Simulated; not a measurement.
# I2Tb2O2, PBEsol +U: a self-consistent calculation at fixed positions

Program: an electronic-structure code (development build), plane waves with its own PAW datasets. The cell is a known structure type with other elements put in, at an estimated volume. It was generated, and needn't be a real material.

## Input

Lengths are in Å, energies in eV and positions fractional. Keys for the starting density, mixing and convergence are left out.

```yaml
crystal:
  lattice:
    - [3.966846, 0.0, 0.0]
    - [0.0, 3.966846, 0.0]
    - [0.0, 0.0, 9.102679]
  atoms:
    - { symbol: I, position: [0.25, 0.25, 0.649] }
    - { symbol: I, position: [0.75, 0.75, 0.351] }
    - { symbol: Tb, position: [0.25, 0.25, 0.206], spin: 6.0 }
    - { symbol: Tb, position: [0.75, 0.75, 0.794], spin: 6.0 }
    - { symbol: O, position: [0.75, 0.25, 0.0] }
    - { symbol: O, position: [0.25, 0.75, 0.0] }
kpoints:
  mp_grid: { grid: [5, 5, 2], shift: [0.0, 0.0, 0.5] }
magnetization:
  spin_polarized: true
scf:
  occupations: { method: fermi_dirac }
hamiltonian:
  pseudopotentials: { kind: paw }
  xc: pbesol
  hubbard:
    sites: [{ species: Tb, l: f, u: 2.83, j: 0.8 }]
    projectors: all-electron-ortho-atomic
basis:
  ecutwfc: 420
```

## Result

- Free energy: -35664.3833 eV per cell, -5944.0639 eV per atom (its zero depends on the PAW datasets)
- Energy extrapolated to zero smearing: -35664.3039 eV per cell
- Valence electrons: 84
- k-points at the start of the run: 25 (the crystal's symmetry wasn't imposed)
- Spin: collinear
- Total spin moment of the cell: about 10.7 μB

Electrons near each atom are the smooth valence density's integral over a sphere (radii in Å: I 1.40, Tb 1.40, O 0.95). The spheres may overlap, only waves up to 11 Å⁻¹ are summed, and the values aren't ionic charges. The spin moments are the program's own, from other spheres that don't overlap.

| Atom | Electrons | Spin moment, μB |
|---|---|---|
| I 1 | 15.21 | -0.01 |
| I 2 | 15.21 | -0.01 |
| Tb 3 | 16.63 | 5.67 |
| Tb 4 | 16.63 | 5.67 |
| O 5 | 5.38 | -0.37 |
| O 6 | 5.38 | -0.38 |

Long-wave Fourier components of the smooth valence density, as its integral over the cell times exp(-iG·r), in electrons:

| h k l | d, Å | Re | Im |
|---|---|---|---|
| 0 0 1 | 9.103 | 2.72 | 0.00 |
| 0 0 2 | 4.551 | -21.9 | 0.00 |
| 0 1 1 | 3.636 | -6.34 | -0.01 |
| 0 1 -1 | 3.636 | 6.34 | 0.00 |
| 1 0 1 | 3.636 | -6.34 | 0.01 |
| 1 0 -1 | 3.636 | 6.34 | 0.00 |
| 0 0 3 | 3.034 | 11.3 | 0.00 |
| 0 1 2 | 2.990 | -31.3 | 0.01 |
| 0 1 -2 | 2.990 | 31.3 | 0.00 |
| 1 0 2 | 2.990 | -31.3 | -0.01 |
| 1 0 -2 | 2.990 | 31.3 | 0.00 |
| 1 1 0 | 2.805 | -32.5 | 0.00 |
| 1 -1 0 | 2.805 | 32.5 | 0.00 |
| 1 1 1 | 2.681 | 13.2 | 0.00 |

This state isn't known to be the ground state. An open f shell has many self-consistent states, and a run often ends in a higher one.
